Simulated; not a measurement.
# Ge2HfSn2, r2SCAN +U: a self-consistent calculation at fixed positions

Program: an electronic-structure code (development build), plane waves with its own PAW datasets. The cell is a known structure type with other elements put in, at an estimated volume. It was generated, and needn't be a real material.

## Input

Lengths are in Å, energies in eV and positions fractional. Keys for the starting density, mixing and convergence are left out.

```yaml
crystal:
  lattice:
    - [0.0, 4.536115, 0.0]
    - [4.536115, 0.0, 0.0]
    - [2.268058, 2.268058, -5.288234]
  atoms:
    - { symbol: Ge, position: [0.375, 0.375, 0.25] }
    - { symbol: Ge, position: [0.625, 0.625, 0.75] }
    - { symbol: Hf, position: [0.0, 0.0, 0.0] }
    - { symbol: Sn, position: [0.75, 0.25, 0.5] }
    - { symbol: Sn, position: [0.25, 0.75, 0.5] }
kpoints:
  mp_grid: { grid: [4, 4, 4], shift: [0.0, 0.0, 0.0] }
magnetization:
  spin_polarized: false
scf:
  occupations: { method: fermi_dirac }
  lower_state_search: "off"
hamiltonian:
  pseudopotentials: { kind: paw }
  xc: r2scan
  hubbard:
    projectors: all-electron-ortho-atomic
    sites: [{ species: Hf, l: d, u_eff: 3.0 }]
basis:
  ecutwfc: 500
```

## Result

- Free energy: -36408.9451 eV per cell, -7281.7890 eV per atom (its zero depends on the PAW datasets)
- Energy extrapolated to zero smearing: -36408.9114 eV per cell
- Valence electrons: 82
- k-points at the start of the run: 13
- Spin: not polarised

Electrons near each atom are the smooth valence density's integral over a sphere (radii in Å: Ge 1.40, Hf 1.40, Sn 1.40). The spheres may overlap, only waves up to 11 Å⁻¹ are summed, and the values aren't ionic charges.

| Atom | Electrons |
|---|---|
| Ge 1 | 13.16 |
| Ge 2 | 13.16 |
| Hf 3 | 23.45 |
| Sn 4 | 12.49 |
| Sn 5 | 12.49 |

Eigenvalues of the Hubbard occupation matrices (for one spin):

- Hf 3 5d: 0.17 0.18 0.22 0.32 0.32

Long-wave Fourier components of the smooth valence density, as its integral over the cell times exp(-iG·r), in electrons:

| h k l | d, Å | Re | Im |
|---|---|---|---|
| 0 0 1 | 5.288 | -0.72 | 0.00 |
| 0 1 1 | 4.169 | 4.45 | 0.00 |
| 1 0 1 | 4.169 | 4.45 | 0.00 |
| 0 1 0 | 4.169 | 4.45 | 0.00 |
| 1 0 0 | 4.169 | 4.45 | 0.00 |
| 1 -1 0 | 3.208 | 20.8 | 0.00 |
| 1 1 1 | 3.208 | 20.8 | 0.00 |
| 0 1 2 | 2.784 | 29.4 | 0.00 |
| 0 1 -1 | 2.784 | 29.4 | 0.00 |
| 1 0 2 | 2.784 | 29.4 | 0.00 |
| 1 0 -1 | 2.784 | 29.4 | 0.00 |
| 1 1 2 | 2.743 | 31.2 | 0.00 |
| 1 -1 1 | 2.743 | 31.2 | 0.00 |
| 1 -1 -1 | 2.743 | 31.2 | 0.00 |

This state isn't known to be the ground state.
